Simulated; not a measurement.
# Ge2Ag2Au2, a composed functional: a self-consistent calculation at fixed positions

Program: an electronic-structure code (development build), plane waves with its own PAW datasets. The cell is a known structure type with other elements put in, at an estimated volume. It was generated, and needn't be a real material.

## Input

Lengths are in Å, energies in eV and positions fractional. Keys for the starting density, mixing and convergence are left out.

```yaml
crystal:
  lattice:
    - [2.13498, 3.697893, 0.0]
    - [-2.13498, 3.697893, 0.0]
    - [0.0, 0.0, 7.396723]
  atoms:
    - { symbol: Ge, position: [0.3333, 0.3334, 0.4582] }
    - { symbol: Ge, position: [0.6666, 0.6667, 0.9582] }
    - { symbol: Ag, position: [0.3333, 0.3334, 0.0014] }
    - { symbol: Ag, position: [0.6666, 0.6667, 0.5014] }
    - { symbol: Au, position: [0.0, 0.0, 0.25] }
    - { symbol: Au, position: [0.0, 0.0, 0.75] }
kpoints:
  mp_grid: { grid: [5, 5, 3], shift: [0.0, 0.0, 0.5] }
magnetization:
  spin_polarized: false
scf:
  occupations: { method: fermi_dirac, width: 0.1333 }
  lower_state_search: "off"
hamiltonian:
  pseudopotentials: { kind: paw }
  xc: { exchange: b88, correlation: lda }
basis:
  ecutwfc: 420
```

## Result

- Free energy: -50570.6399 eV per cell, -8428.4400 eV per atom (its zero depends on the PAW datasets)
- Energy extrapolated to zero smearing: -50570.5395 eV per cell
- Valence electrons: 104
- k-points at the start of the run: 24
- Spin: not polarised

Electrons near each atom are the smooth valence density's integral over a sphere (radii in Å: Ge 1.40, Ag 1.40, Au 1.40). The spheres may overlap, only waves up to 11 Å⁻¹ are summed, and the values aren't ionic charges.

| Atom | Electrons |
|---|---|
| Ge 1 | 12.90 |
| Ge 2 | 12.90 |
| Ag 3 | 18.26 |
| Ag 4 | 18.26 |
| Au 5 | 17.75 |
| Au 6 | 17.75 |

Long-wave Fourier components of the smooth valence density, as its integral over the cell times exp(-iG·r), in electrons:

| h k l | d, Å | Re | Im |
|---|---|---|---|
| 0 0 2 | 3.698 | 19.8 | 10.2 |
| 0 1 0 | 3.698 | 2.37 | 0.01 |
| 1 0 0 | 3.698 | 2.37 | -0.01 |
| 1 1 0 | 3.698 | 2.38 | 0.00 |
| 0 1 1 | 3.308 | -4.75 | -6.36 |
| 0 1 -1 | 3.308 | 4.74 | -6.37 |
| 1 0 1 | 3.308 | -4.74 | -6.37 |
| 1 0 -1 | 3.308 | 4.75 | -6.36 |
| 1 1 1 | 3.308 | 4.75 | 6.37 |
| 1 1 -1 | 3.308 | -4.75 | 6.37 |
| 0 1 2 | 2.615 | -39.5 | -4.23 |
| 0 1 -2 | 2.615 | -39.5 | 4.24 |
| 1 0 2 | 2.615 | -39.5 | -4.24 |
| 1 0 -2 | 2.615 | -39.5 | 4.23 |

This state isn't known to be the ground state.
